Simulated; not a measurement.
# Co2Ga2Ag4S8, r2SCAN: a self-consistent calculation at fixed positions

Program: an electronic-structure code (development build), plane waves with its own PAW datasets. The cell is a slab in vacuum. It was generated, and needn't be a real material.

## Input

Lengths are in Å, energies in eV and positions fractional. Keys for the starting density, mixing and convergence are left out.

```yaml
crystal:
  lattice:
    - [5.754195, 0.0, 0.0]
    - [3.071272, -6.027074, 0.0]
    - [0.0, 0.0, 19.65951]
  atoms:
    - { symbol: Co, position: [0.961219, 0.046094, 0.047085] }
    - { symbol: Co, position: [0.724221, 0.417074, 0.310752] }
    - { symbol: Ga, position: [0.387312, 0.236378, 0.157644] }
    - { symbol: Ga, position: [0.107052, 0.628794, 0.436306] }
    - { symbol: Ag, position: [0.018336, 0.87413, 0.243543] }
    - { symbol: Ag, position: [0.844002, 0.15556, 0.496898] }
    - { symbol: Ag, position: [0.628043, 0.623091, 0.11569] }
    - { symbol: Ag, position: [0.454151, 0.012709, 0.374389] }
    - { symbol: S, position: [0.277668, 0.946804, 0.152365] }
    - { symbol: S, position: [0.998248, 0.327372, 0.395893] }
    - { symbol: S, position: [0.579709, 0.382811, 0.072539] }
    - { symbol: S, position: [0.305315, 0.7535, 0.345357] }
    - { symbol: S, position: [0.878563, 0.771493, 0.013029] }
    - { symbol: S, position: [0.702882, 0.110734, 0.278666] }
    - { symbol: S, position: [0.892778, 0.603871, 0.189649] }
    - { symbol: S, position: [0.741853, 0.913292, 0.466562] }
kpoints:
  mp_grid: { grid: [4, 3, 1], shift: [0.5, 0.5, 0.0] }
magnetization:
  spin_polarized: false
scf:
  occupations: { method: gaussian, width: 0.0381 }
  lower_state_search: "off"
hamiltonian:
  pseudopotentials: { kind: paw }
  xc: r2scan
basis:
  ecutwfc: 500
```

## Result

- Free energy: -55496.9316 eV per cell, -3468.5582 eV per atom (its zero depends on the PAW datasets)
- Energy extrapolated to zero smearing: -55496.9265 eV per cell
- Valence electrons: 184
- k-points at the start of the run: 6
- Spin: not polarised

Electrons near each atom are the smooth valence density's integral over a sphere (radii in Å: Co 1.39, Ga 1.40, Ag 1.40, S 1.32). The spheres may overlap, only waves up to 11 Å⁻¹ are summed, and the values aren't ionic charges.

| Atom | Electrons |
|---|---|
| Co 1 | 16.17 |
| Co 2 | 16.38 |
| Ga 3 | 11.71 |
| Ga 4 | 11.93 |
| Ag 5 | 18.62 |
| Ag 6 | 18.23 |
| Ag 7 | 18.92 |
| Ag 8 | 18.19 |
| S 9 | 5.38 |
| S 10 | 5.33 |
| S 11 | 5.77 |
| S 12 | 5.34 |
| S 13 | 5.07 |
| S 14 | 5.95 |
| S 15 | 5.50 |
| S 16 | 5.75 |

Long-wave Fourier components of the smooth valence density, as its integral over the cell times exp(-iG·r), in electrons:

| h k l | d, Å | Re | Im |
|---|---|---|---|
| 0 0 1 | 19.660 | -10.2 | -110 |
| 0 0 2 | 9.830 | 9.78 | -0.29 |
| 0 0 3 | 6.553 | -6.46 | -38.6 |
| 0 1 0 | 6.027 | 24.2 | -0.53 |
| 0 1 1 | 5.762 | -1.64 | 4.16 |
| 0 1 -1 | 5.762 | -12.6 | 18.8 |
| 1 1 0 | 5.257 | 27.9 | -0.18 |
| 0 1 2 | 5.138 | 13.8 | -3.72 |
| 0 1 -2 | 5.138 | 9.11 | -14.9 |
| 1 0 0 | 5.127 | 14.2 | 31.6 |
| 1 1 1 | 5.079 | -0.80 | -19.1 |
| 1 1 -1 | 5.079 | 9.48 | -0.42 |
| 1 0 1 | 4.961 | 5.76 | 1.93 |
| 1 0 -1 | 4.961 | -16.0 | -3.08 |

This state isn't known to be the ground state.
